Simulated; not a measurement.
# As4, PBE: a self-consistent calculation at fixed positions

Program: an electronic-structure code (development build), plane waves with its own PAW datasets. The cell is disordered. It was generated, and needn't be a real material.

## Input

Lengths are in Å, energies in eV and positions fractional. Keys for the starting density, mixing and convergence are left out.

```yaml
crystal:
  lattice:
    - [4.281422, 0.191165, -0.149584]
    - [-0.563241, 5.22194, 0.353686]
    - [-0.134557, 0.518348, 4.249163]
  atoms:
    - { symbol: As, position: [0.470493, 0.703813, 0.593703] }
    - { symbol: As, position: [0.816338, 0.238929, 0.595187] }
    - { symbol: As, position: [0.001372, 0.788678, 0.063702] }
    - { symbol: As, position: [0.292602, 0.294762, 0.123998] }
kpoints:
  mp_grid: { grid: [4, 4, 4], shift: [0.0, 0.5, 0.5] }
magnetization:
  spin_polarized: false
scf:
  occupations: { method: fermi_dirac }
  lower_state_search: "off"
hamiltonian:
  pseudopotentials: { kind: paw }
  xc: pbe
basis:
  ecutwfc: 420
```

## Result

- Free energy: -19422.6938 eV per cell, -4855.6734 eV per atom (its zero depends on the PAW datasets)
- Energy extrapolated to zero smearing: -19422.6581 eV per cell
- Valence electrons: 60
- k-points at the start of the run: 32
- Spin: not polarised

Electrons near each atom are the smooth valence density's integral over a sphere (radii in Å: As 1.40). The spheres may overlap, only waves up to 11 Å⁻¹ are summed, and the values aren't ionic charges.

| Atom | Electrons |
|---|---|
| As 1 | 13.63 |
| As 2 | 13.65 |
| As 3 | 13.66 |
| As 4 | 13.66 |

Long-wave Fourier components of the smooth valence density, as its integral over the cell times exp(-iG·r), in electrons:

| h k l | d, Å | Re | Im |
|---|---|---|---|
| 0 1 0 | 5.160 | -3.23 | -0.37 |
| 1 0 0 | 4.274 | 1.90 | -2.90 |
| 0 0 1 | 4.200 | -0.30 | 0.30 |
| 0 1 1 | 3.604 | -0.70 | 2.44 |
| 1 -1 0 | 3.384 | 4.84 | 5.37 |
| 1 1 0 | 3.207 | 8.25 | 2.70 |
| 1 0 -1 | 3.072 | 23.3 | -7.84 |
| 0 1 -1 | 2.995 | 4.70 | 2.57 |
| 1 0 1 | 2.924 | 1.19 | -17.8 |
| 1 -1 -1 | 2.871 | 26.6 | -8.37 |
| 1 1 1 | 2.652 | -0.96 | 32.5 |
| 0 2 0 | 2.580 | -31.8 | 2.82 |
| 1 1 -1 | 2.457 | -25.5 | 8.55 |
| 1 -1 1 | 2.449 | 3.30 | -28.5 |

This state isn't known to be the ground state.
